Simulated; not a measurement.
# ZrRb2Cl6, r2SCAN: a self-consistent calculation at fixed positions

Program: an electronic-structure code (development build), plane waves with its own PAW datasets. The cell is strained, with displaced atoms. It was generated, and needn't be a real material.

## Input

Lengths are in Å, energies in eV and positions fractional. Keys for the starting density, mixing and convergence are left out.

```yaml
crystal:
  lattice:
    - [-0.083666, 5.170225, 5.134506]
    - [5.119028, -0.091534, 5.142374]
    - [5.058833, 5.117898, -0.031339]
  atoms:
    - { symbol: Zr, position: [0.008736, 0.998534, 0.990964] }
    - { symbol: Rb, position: [0.221608, 0.267813, 0.232138] }
    - { symbol: Rb, position: [0.734473, 0.755629, 0.770431] }
    - { symbol: Cl, position: [0.733863, 0.195301, 0.263787] }
    - { symbol: Cl, position: [0.291852, 0.768321, 0.249785] }
    - { symbol: Cl, position: [0.243555, 0.80429, 0.752834] }
    - { symbol: Cl, position: [0.765794, 0.257302, 0.746528] }
    - { symbol: Cl, position: [0.200449, 0.32677, 0.696003] }
    - { symbol: Cl, position: [0.788988, 0.691715, 0.181601] }
kpoints:
  mp_grid: { grid: [3, 3, 3], shift: [0.5, 0.5, 0.5] }
magnetization:
  spin_polarized: false
scf:
  occupations: { method: fermi_dirac }
  lower_state_search: "off"
hamiltonian:
  pseudopotentials: { kind: paw }
  xc: r2scan
basis:
  ecutwfc: 500
```

## Result

- Free energy: -17270.9218 eV per cell, -1918.9913 eV per atom (its zero depends on the PAW datasets)
- Energy extrapolated to zero smearing: -17270.9218 eV per cell
- Valence electrons: 72
- k-points at the start of the run: 14
- Spin: not polarised

Electrons near each atom are the smooth valence density's integral over a sphere (radii in Å: Zr 1.40, Rb 1.40, Cl 1.28). The spheres may overlap, only waves up to 11 Å⁻¹ are summed, and the values aren't ionic charges.

| Atom | Electrons |
|---|---|
| Zr 1 | 9.84 |
| Rb 2 | 7.44 |
| Rb 3 | 7.46 |
| Cl 4 | 6.25 |
| Cl 5 | 6.18 |
| Cl 6 | 6.34 |
| Cl 7 | 6.23 |
| Cl 8 | 6.19 |
| Cl 9 | 6.21 |

Long-wave Fourier components of the smooth valence density, as the integral over the cell of the density times exp(-iG·r), in electrons:

| h k l | d, Å | Re | Im |
|---|---|---|---|
| 0 1 0 | 6.017 | 8.37 | 0.35 |
| 1 0 0 | 6.005 | 12.0 | -0.13 |
| 0 0 1 | 5.924 | 11.0 | 0.71 |
| 1 1 1 | 5.876 | 7.96 | -0.41 |
| 1 0 1 | 5.188 | 6.11 | 4.96 |
| 1 1 0 | 5.154 | 5.66 | -3.10 |
| 0 1 1 | 5.129 | 5.90 | 4.66 |
| 1 -1 0 | 3.700 | 6.54 | 2.68 |
| 0 1 -1 | 3.671 | 8.95 | 3.88 |
| 1 0 -1 | 3.644 | 9.06 | 0.81 |
| 2 1 1 | 3.643 | 8.99 | 2.69 |
| 1 2 1 | 3.627 | 11.7 | -5.20 |
| 1 1 2 | 3.598 | 6.22 | 9.11 |
| 1 -1 1 | 3.153 | 6.60 | -1.72 |

This state isn't known to be the ground state.
